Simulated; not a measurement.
# Ba2Ru2F8, RPBE: a self-consistent calculation at fixed positions

Program: an electronic-structure code (development build), plane waves with its own PAW datasets. The cell is a known structure type with other elements put in, at an estimated volume. It was generated, and needn't be a real material.

## Input

Lengths are in Å, energies in eV and positions fractional. Keys for the starting density, mixing and convergence are left out.

```yaml
crystal:
  lattice:
    - [4.19641039, 0.0, 0.0]
    - [2.09820569, -7.31100289, 0.0]
    - [0.0, 0.0, -5.85990083]
  atoms:
    - { symbol: Ba, position: [0.14581, 0.70838, 0.24417] }
    - { symbol: Ba, position: [0.85419, 0.29162, 0.74417] }
    - { symbol: Ru, position: [0.41216, 0.17568, 0.2805] }
    - { symbol: Ru, position: [0.58784, 0.82432, 0.7805] }
    - { symbol: F, position: [0.302, 0.396, 0.4826] }
    - { symbol: F, position: [0.698, 0.604, 0.9826] }
    - { symbol: F, position: [0.3329, 0.3342, 0.0107] }
    - { symbol: F, position: [0.6671, 0.6658, 0.5107] }
    - { symbol: F, position: [0.5243, 0.9514, 0.0939] }
    - { symbol: F, position: [0.4757, 0.0486, 0.5939] }
    - { symbol: F, position: [0.9202, 0.1596, 0.2853] }
    - { symbol: F, position: [0.0798, 0.8404, 0.7853] }
kpoints:
  mp_grid: { grid: [5, 3, 3], shift: [0.0, 0.0, 0.0] }
magnetization:
  spin_polarized: false
scf:
  occupations: { method: tetrahedron }
  lower_state_search: "off"
hamiltonian:
  pseudopotentials: { kind: paw }
  xc: rpbe
basis:
  ecutwfc: 420
```

## Result

- Free energy: -30179.3326 eV per cell, -2514.9444 eV per atom (its zero depends on the PAW datasets)
- Valence electrons: 108
- k-points at the start of the run: 16
- Spin: not polarised

Electrons near each atom are the smooth valence density's integral over a sphere (radii in Å: Ba 1.40, Ru 1.40, F 0.96). The spheres may overlap, only waves up to 11 Å⁻¹ are summed, and the values aren't ionic charges.

| Atom | Electrons |
|---|---|
| Ba 1 | 7.35 |
| Ba 2 | 7.35 |
| Ru 3 | 15.53 |
| Ru 4 | 15.53 |
| F 5 | 6.76 |
| F 6 | 6.76 |
| F 7 | 6.77 |
| F 8 | 6.77 |
| F 9 | 6.79 |
| F 10 | 6.79 |
| F 11 | 6.73 |
| F 12 | 6.73 |

Long-wave Fourier components of the smooth valence density, as its integral over the cell times exp(-iG·r), in electrons:

| h k l | d, Å | Re | Im |
|---|---|---|---|
| 0 1 0 | 7.311 | 11.5 | 0.00 |
| 0 1 1 | 4.572 | -20.5 | 7.00 |
| 0 1 -1 | 4.572 | 20.5 | 7.00 |
| 1 0 0 | 4.034 | -25.3 | 0.00 |
| 1 1 0 | 4.034 | -25.3 | 0.00 |
| 0 2 0 | 3.655 | -19.4 | 0.00 |
| 1 0 1 | 3.322 | -12.8 | 2.98 |
| 1 0 -1 | 3.322 | 12.8 | 2.98 |
| 1 1 1 | 3.322 | 12.8 | -2.98 |
| 1 1 -1 | 3.322 | -12.8 | -2.98 |
| 1 -1 0 | 3.180 | 6.07 | 0.00 |
| 1 2 0 | 3.180 | 6.07 | 0.00 |
| 0 2 1 | 3.102 | -23.8 | 9.51 |
| 0 2 -1 | 3.102 | 23.8 | 9.51 |

This state isn't known to be the ground state.
